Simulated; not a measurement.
# SI2, BLYP: a self-consistent calculation at fixed positions

Program: an electronic-structure code (development build), plane waves with its own PAW datasets. The system is an isolated atom, molecule or cluster in a periodic box.

## Input

Lengths are in Å, energies in eV and positions fractional. Keys for the starting density, mixing and convergence are left out.

```yaml
crystal:
  lattice:
    - [13.313908, 0.0, 0.0]
    - [0.0, 13.313908, 0.0]
    - [0.0, 0.0, 13.313908]
  atoms:
    - { symbol: S, position: [0.5, 0.5, 0.5] }
    - { symbol: I, position: [0.5, 0.5, 0.673891161] }
    - { symbol: I, position: [0.5, 0.5, 0.326108839] }
  symmetry: { detect: false, time_reversal: true }
kpoints:
  mp_grid: { grid: [1, 1, 1], shift: [0.0, 0.0, 0.0] }
magnetization:
  spin_polarized: false
scf:
  occupations: { method: fermi_dirac }
  lower_state_search: "off"
hamiltonian:
  pseudopotentials: { kind: paw }
  xc: blyp
basis:
  ecutwfc: 420
```

## Result

- Free energy: -15965.9020 eV per cell, -5321.9673 eV per atom (its zero depends on the PAW datasets)
- Energy extrapolated to zero smearing: -15965.7415 eV per cell
- Valence electrons: 40
- k-points at the start of the run: 1
- Spin: not polarised

Electrons near each atom are the smooth valence density's integral over a sphere (radii in Å: S 1.32, I 1.40). The spheres may overlap, only waves up to 11 Å⁻¹ are summed, and the values aren't ionic charges.

| Atom | Electrons |
|---|---|
| S 1 | 5.34 |
| I 2 | 15.09 |
| I 3 | 15.09 |

Long-wave Fourier components of the smooth valence density, as its integral over the cell times exp(-iG·r), in electrons:

| h k l | d, Å | Re | Im |
|---|---|---|---|
| 0 0 1 | 13.314 | -20.9 | 0.00 |
| 0 1 0 | 13.314 | -38.7 | 0.00 |
| 1 0 0 | 13.314 | -38.7 | 0.00 |
| 0 1 1 | 9.414 | 20.2 | 0.00 |
| 0 1 -1 | 9.414 | 20.2 | 0.00 |
| 1 0 1 | 9.414 | 20.2 | 0.00 |
| 1 0 -1 | 9.414 | 20.2 | 0.00 |
| 1 1 0 | 9.414 | 37.4 | 0.00 |
| 1 -1 0 | 9.414 | 37.4 | 0.00 |
| 1 1 1 | 7.687 | -19.5 | 0.00 |
| 1 1 -1 | 7.687 | -19.5 | 0.00 |
| 1 -1 1 | 7.687 | -19.5 | 0.00 |
| 1 -1 -1 | 7.687 | -19.5 | 0.00 |
| 0 0 2 | 6.657 | -12.3 | 0.00 |

This state isn't known to be the ground state.
